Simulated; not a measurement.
# Au2S2Sm2, a composed functional: a self-consistent calculation at fixed positions

Program: an electronic-structure code (development build), plane waves with its own PAW datasets. The cell is a known structure type with other elements put in, then strained and with its atoms displaced. It was generated, and needn't be a real material.

## Input

Lengths are in Å, energies in eV and positions fractional. Keys for the starting density, mixing and convergence are left out.

```yaml
crystal:
  lattice:
    - [4.195775, -0.026439, -0.005083]
    - [-2.120785, 3.580997, 0.006341]
    - [0.003065, -2.367986, 10.124943]
  atoms:
    - { symbol: Au, position: [0.105914, 0.206148, 0.327353] }
    - { symbol: Au, position: [0.890566, 0.809589, 0.651751] }
    - { symbol: S, position: [0.284774, 0.575306, 0.89415] }
    - { symbol: S, position: [0.665664, 0.381907, 0.092594] }
    - { symbol: Sm, position: [0.406486, 0.813635, 0.193488] }
    - { symbol: Sm, position: [0.642802, 0.204011, 0.839388] }
kpoints:
  mp_grid: { grid: [5, 5, 2], shift: [0.5, 0.0, 0.0] }
magnetization:
  spin_polarized: false
scf:
  occupations: { method: fermi_dirac }
  lower_state_search: "off"
hamiltonian:
  pseudopotentials: { kind: paw }
  xc: { exchange: rpw86, correlation: lda }
basis:
  ecutwfc: 420
```

## Result

- Free energy: -45261.8059 eV per cell, -7543.6343 eV per atom (its zero depends on the PAW datasets)
- Energy extrapolated to zero smearing: -45261.5444 eV per cell
- Valence electrons: 82
- k-points at the start of the run: 26
- Spin: not polarised

Electrons near each atom are the smooth valence density's integral over a sphere (radii in Å: Au 1.40, S 1.32, Sm 1.40). The spheres may overlap, only waves up to 11 Å⁻¹ are summed, and the values aren't ionic charges.

| Atom | Electrons |
|---|---|
| Au 1 | 17.94 |
| Au 2 | 17.79 |
| S 3 | 5.78 |
| S 4 | 5.69 |
| Sm 5 | 13.96 |
| Sm 6 | 14.07 |

Long-wave Fourier components of the smooth valence density, as its integral over the cell times exp(-iG·r), in electrons:

| h k l | d, Å | Re | Im |
|---|---|---|---|
| 0 0 1 | 10.127 | 3.25 | -2.18 |
| 0 0 2 | 5.064 | -26.1 | 1.36 |
| 1 -1 0 | 3.612 | 3.23 | 3.13 |
| 1 0 0 | 3.571 | 3.80 | 2.13 |
| 0 1 -1 | 3.542 | 0.83 | -2.85 |
| 1 -1 1 | 3.534 | -4.32 | -0.40 |
| 1 0 -1 | 3.501 | 3.12 | -1.14 |
| 0 1 0 | 3.475 | 9.53 | -1.56 |
| 0 0 3 | 3.376 | 5.13 | 10.7 |
| 1 -1 -1 | 3.284 | -35.7 | -0.01 |
| 1 0 1 | 3.249 | -38.9 | 2.97 |
| 0 1 -2 | 3.227 | -40.1 | 1.85 |
| 1 -1 2 | 3.116 | -10.9 | -9.59 |
| 1 0 -2 | 3.096 | -10.1 | 3.11 |

This state isn't known to be the ground state.
